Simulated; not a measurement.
# WOCl4, r2SCAN: a self-consistent calculation at fixed positions

Program: an electronic-structure code (development build), plane waves with its own PAW datasets. The cell is a slab in vacuum. It was generated, and needn't be a real material.

## Input

Lengths are in Å, energies in eV and positions fractional. Keys for the starting density, mixing and convergence are left out.

```yaml
crystal:
  lattice:
    - [8.533762, 0.0, 0.0]
    - [1.49297, -6.201408, 0.0]
    - [0.0, 0.0, 14.965637]
  atoms:
    - { symbol: W, position: [0.045958, 0.998576, 0.033361] }
    - { symbol: O, position: [0.231741, 0.068697, 0.131095] }
    - { symbol: Cl, position: [0.863979, 0.23166, 0.112625] }
    - { symbol: Cl, position: [0.406888, 0.405894, 0.151326] }
    - { symbol: Cl, position: [0.592709, 0.929361, 0.155999] }
    - { symbol: Cl, position: [0.044141, 0.678658, 0.129108] }
kpoints:
  mp_grid: { grid: [2, 3, 1], shift: [0.5, 0.5, 0.0] }
magnetization:
  spin_polarized: false
scf:
  occupations: { method: fermi_dirac }
  lower_state_search: "off"
hamiltonian:
  pseudopotentials: { kind: paw }
  xc: r2scan
basis:
  ecutwfc: 500
```

## Result

- Free energy: -15291.7381 eV per cell, -2548.6230 eV per atom (its zero depends on the PAW datasets)
- Energy extrapolated to zero smearing: -15291.5798 eV per cell
- Valence electrons: 48
- k-points at the start of the run: 3
- Spin: not polarised

Electrons near each atom are the smooth valence density's integral over a sphere (radii in Å: W 1.40, O 0.95, Cl 1.28). The spheres may overlap, only waves up to 11 Å⁻¹ are summed, and the values aren't ionic charges.

| Atom | Electrons |
|---|---|
| W 1 | 11.95 |
| O 2 | 5.23 |
| Cl 3 | 6.18 |
| Cl 4 | 5.91 |
| Cl 5 | 5.92 |
| Cl 6 | 6.05 |

Long-wave Fourier components of the smooth valence density, as the integral over the cell of the density times exp(-iG·r), in electrons:

| h k l | d, Å | Re | Im |
|---|---|---|---|
| 0 0 1 | 14.966 | 34.7 | -28.1 |
| 1 0 0 | 8.297 | 11.8 | -6.30 |
| 0 0 2 | 7.483 | 6.70 | -35.1 |
| 1 0 1 | 7.256 | 9.61 | -6.16 |
| 1 0 -1 | 7.256 | 15.9 | -3.70 |
| 0 1 0 | 6.201 | 15.1 | -3.55 |
| 0 1 1 | 5.729 | 11.1 | -7.99 |
| 0 1 -1 | 5.729 | 15.3 | 2.45 |
| 1 1 0 | 5.641 | 8.99 | 0.25 |
| 1 0 2 | 5.557 | 8.89 | -7.03 |
| 1 0 -2 | 5.557 | 17.4 | 3.45 |
| 1 1 1 | 5.278 | 12.2 | -1.95 |
| 1 1 -1 | 5.278 | 7.40 | -1.24 |
| 0 0 3 | 4.989 | -13.2 | -20.7 |

This state isn't known to be the ground state.
